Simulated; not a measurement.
# IrTe6Ge2Ca, r2SCAN0: a self-consistent calculation at fixed positions

Program: an electronic-structure code (development build), plane waves with its own PAW datasets. The cell is a known structure type with other elements put in, at an estimated volume. It was generated, and needn't be a real material.

## Input

Lengths are in Å, energies in eV and positions fractional. Keys for the starting density, mixing and convergence are left out.

```yaml
crystal:
  lattice:
    - [0.0, 4.995191, 4.995191]
    - [4.995191, 0.0, 4.995191]
    - [4.995191, 4.995191, 0.0]
  atoms:
    - { symbol: Ir, position: [0.5, 0.5, 0.5] }
    - { symbol: Te, position: [0.7326, 0.2674, 0.2674] }
    - { symbol: Te, position: [0.2674, 0.7326, 0.2674] }
    - { symbol: Te, position: [0.2674, 0.7326, 0.7326] }
    - { symbol: Te, position: [0.7326, 0.2674, 0.7326] }
    - { symbol: Te, position: [0.2674, 0.2674, 0.7326] }
    - { symbol: Te, position: [0.7326, 0.7326, 0.2674] }
    - { symbol: Ge, position: [0.25, 0.25, 0.25] }
    - { symbol: Ge, position: [0.75, 0.75, 0.75] }
    - { symbol: Ca, position: [0.0, 0.0, 0.0] }
kpoints:
  mp_grid: { grid: [2, 2, 2], shift: [0, 0, 0] }
magnetization:
  spin_polarized: false
scf:
  occupations: { method: fermi_dirac, width: 0.0523 }
hamiltonian:
  pseudopotentials: { kind: paw }
  xc: r2scan0
basis:
  ecutwfc: 500
```

## Result

The hybrid ran on the mesh above. Its free energy and density were then corrected to a 3×3×3 mesh, by adding the change that an r2SCAN run showed between the two meshes.

- Free energy: -64330.2527 eV per cell, -6433.0253 eV per atom (its zero depends on the PAW datasets)
- Valence electrons: 151
- k-points at the start of the run: 3
- Spin: not polarised

Electrons near each atom are the smooth valence density's integral over a sphere (radii in Å: Ir 1.40, Te 1.40, Ge 1.40, Ca 1.40). The spheres may overlap, only waves up to 11 Å⁻¹ are summed, and the values aren't ionic charges.

| Atom | Electrons |
|---|---|
| Ir 1 | 17.63 |
| Te 2 | 14.37 |
| Te 3 | 14.37 |
| Te 4 | 14.37 |
| Te 5 | 14.37 |
| Te 6 | 14.37 |
| Te 7 | 14.37 |
| Ge 8 | 12.25 |
| Ge 9 | 12.25 |
| Ca 10 | 9.07 |

Long-wave Fourier components of the smooth valence density, as its integral over the cell times exp(-iG·r), in electrons:

| h k l | d, Å | Re | Im |
|---|---|---|---|
| 0 0 1 | 5.768 | -15.1 | 0.00 |
| 0 1 0 | 5.768 | -15.1 | 0.00 |
| 1 0 0 | 5.768 | -15.1 | 0.00 |
| 1 1 1 | 5.768 | -15.1 | 0.00 |
| 0 1 1 | 4.995 | 24.3 | 0.00 |
| 1 0 1 | 4.995 | 24.3 | 0.00 |
| 1 1 0 | 4.995 | 24.3 | 0.00 |
| 1 2 1 | 3.532 | 18.2 | 0.00 |
| 2 1 1 | 3.532 | 18.2 | 0.00 |
| 0 1 -1 | 3.532 | 18.2 | 0.00 |
| 1 0 -1 | 3.532 | 18.2 | 0.00 |
| 1 1 2 | 3.532 | 18.2 | 0.00 |
| 1 -1 0 | 3.532 | 18.2 | 0.00 |
| 0 1 2 | 3.012 | -2.62 | 0.00 |

This state isn't known to be the ground state.
